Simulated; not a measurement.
# Ge4Nd4Bi4, PBE: a self-consistent calculation at fixed positions

Program: an electronic-structure code (development build), plane waves with its own PAW datasets. The cell is a known structure type with other elements put in, at an estimated volume. It was generated, and needn't be a real material.

## Input

Lengths are in Å, energies in eV and positions fractional. Keys for the starting density, mixing and convergence are left out.

```yaml
crystal:
  lattice:
    - [4.62769449, 0.0, 0.0]
    - [0.0, 4.62769449, 0.0]
    - [0.0, 0.0, 15.16855404]
  atoms:
    - { symbol: Ge, position: [0.0, 0.5, 0.405] }
    - { symbol: Ge, position: [0.0, 0.5, 0.905] }
    - { symbol: Ge, position: [0.5, 0.0, 0.095] }
    - { symbol: Ge, position: [0.5, 0.0, 0.595] }
    - { symbol: Nd, position: [0.0, 0.5, 0.155] }
    - { symbol: Nd, position: [0.0, 0.5, 0.655] }
    - { symbol: Nd, position: [0.5, 0.0, 0.345] }
    - { symbol: Nd, position: [0.5, 0.0, 0.845] }
    - { symbol: Bi, position: [0.0, 0.0, 0.0] }
    - { symbol: Bi, position: [0.0, 0.0, 0.5] }
    - { symbol: Bi, position: [0.5, 0.5, 0.0] }
    - { symbol: Bi, position: [0.5, 0.5, 0.5] }
kpoints:
  mp_grid: { grid: [4, 4, 2], shift: [0.5, 0.5, 0.0] }
magnetization:
  spin_polarized: true
scf:
  occupations: { method: fermi_dirac }
hamiltonian:
  pseudopotentials: { kind: paw }
  xc: pbe
basis:
  ecutwfc: 420
```

## Result

- Free energy: -96086.8506 eV per cell, -8007.2376 eV per atom (its zero depends on the PAW datasets)
- Energy extrapolated to zero smearing: -96086.4893 eV per cell
- Valence electrons: 172
- k-points at the start of the run: 16 (the crystal's symmetry wasn't imposed)
- Spin: collinear
- Total spin moment of the cell: about 17.1 μB

Electrons near each atom are the smooth valence density's integral over a sphere (radii in Å: Ge 1.40, Nd 1.40, Bi 1.40). The spheres may overlap, only waves up to 11 Å⁻¹ are summed, and the values aren't ionic charges. The spin moments are the program's own, from other spheres that don't overlap.

| Atom | Electrons | Spin moment, μB |
|---|---|---|
| Ge 1 | 13.05 | 0.03 |
| Ge 2 | 13.05 | 0.03 |
| Ge 3 | 13.05 | 0.03 |
| Ge 4 | 13.05 | 0.03 |
| Nd 5 | 11.56 | 3.68 |
| Nd 6 | 11.56 | 3.68 |
| Nd 7 | 11.56 | 3.68 |
| Nd 8 | 11.56 | 3.68 |
| Bi 9 | 13.18 | 0.01 |
| Bi 10 | 13.18 | 0.01 |
| Bi 11 | 13.18 | 0.01 |
| Bi 12 | 13.18 | 0.01 |

Long-wave Fourier components of the smooth valence density, as its integral over the cell times exp(-iG·r), in electrons:

| h k l | d, Å | Re | Im |
|---|---|---|---|
| 0 0 2 | 7.584 | 54.6 | 0.00 |
| 0 1 2 | 3.950 | 0.01 | -8.73 |
| 0 1 -2 | 3.950 | -0.01 | 8.73 |
| 1 0 2 | 3.950 | 0.00 | 8.73 |
| 1 0 -2 | 3.950 | 0.00 | -8.73 |
| 0 0 4 | 3.792 | -17.4 | 0.00 |
| 1 1 0 | 3.272 | -35.2 | 0.00 |
| 1 -1 0 | 3.272 | -35.2 | 0.00 |
| 1 1 2 | 3.005 | 27.0 | 0.00 |
| 1 1 -2 | 3.005 | 27.0 | 0.00 |
| 1 -1 2 | 3.005 | 27.0 | 0.00 |
| 1 -1 -2 | 3.005 | 27.0 | 0.00 |
| 0 1 4 | 2.933 | -0.01 | -43.5 |
| 0 1 -4 | 2.933 | 0.01 | 43.5 |

This state isn't known to be the ground state. An open f shell has many self-consistent states, and a run often ends in a higher one.
